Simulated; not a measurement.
# Pt2CdSr2, PBE0: a self-consistent calculation at fixed positions

Program: an electronic-structure code (development build), plane waves with its own PAW datasets. The cell is strained, with displaced atoms. It was generated, and needn't be a real material.

## Input

Lengths are in Å, energies in eV and positions fractional. Keys for the starting density, mixing and convergence are left out.

```yaml
crystal:
  lattice:
    - [-2.264271, 2.937628, 4.536987]
    - [4.576985, 0.001411, 0.023131]
    - [2.266107, 2.968684, -4.556139]
  atoms:
    - { symbol: Pt, position: [0.755743, 0.514394, 0.750305] }
    - { symbol: Pt, position: [0.228835, 0.493004, 0.271432] }
    - { symbol: Cd, position: [0.972062, 0.959612, 0.994653] }
    - { symbol: Sr, position: [0.705004, 0.22186, 0.297797] }
    - { symbol: Sr, position: [0.297775, 0.758999, 0.700022] }
kpoints:
  mp_grid: { grid: [2, 3, 2], shift: [0, 0, 0] }
magnetization:
  spin_polarized: false
scf:
  occupations: { method: fermi_dirac, width: 0.0276 }
hamiltonian:
  pseudopotentials: { kind: paw }
  xc: pbe0
basis:
  ecutwfc: 420
```

## Result

The hybrid ran on the mesh above. Its free energy and density were then corrected to a 4×5×4 mesh, by adding the change that a PBE run showed between the two meshes.

- Free energy: -40398.7519 eV per cell, -8079.7504 eV per atom (its zero depends on the PAW datasets)
- Valence electrons: 76
- k-points at the start of the run: 8
- Spin: not polarised

Electrons near each atom are the smooth valence density's integral over a sphere (radii in Å: Pt 1.40, Cd 1.40, Sr 1.40). The spheres may overlap, only waves up to 11 Å⁻¹ are summed, and the values aren't ionic charges.

| Atom | Electrons |
|---|---|
| Pt 1 | 17.04 |
| Pt 2 | 17.01 |
| Cd 3 | 18.99 |
| Sr 4 | 8.09 |
| Sr 5 | 8.08 |

Long-wave Fourier components of the smooth valence density, as its integral over the cell times exp(-iG·r), in electrons:

| h k l | d, Å | Re | Im |
|---|---|---|---|
| 0 0 1 | 4.971 | 10.7 | 0.68 |
| 1 0 0 | 4.942 | 15.2 | 3.13 |
| 1 0 -1 | 4.558 | 33.7 | 5.89 |
| 0 1 0 | 4.107 | -10.5 | 4.74 |
| 1 -1 -1 | 4.074 | -5.46 | -6.04 |
| 0 1 1 | 3.619 | 3.36 | 3.53 |
| 1 -1 0 | 3.617 | 3.47 | -0.44 |
| 1 0 1 | 2.953 | 0.63 | 3.18 |
| 0 1 -1 | 2.850 | 23.4 | 3.37 |
| 1 1 0 | 2.840 | 16.6 | 5.73 |
| 1 -1 -2 | 2.829 | 21.9 | -1.71 |
| 2 -1 -1 | 2.817 | 15.6 | -0.32 |
| 1 0 -2 | 2.709 | 14.7 | 0.46 |
| 2 0 -1 | 2.695 | 22.5 | 4.49 |

This state isn't known to be the ground state.
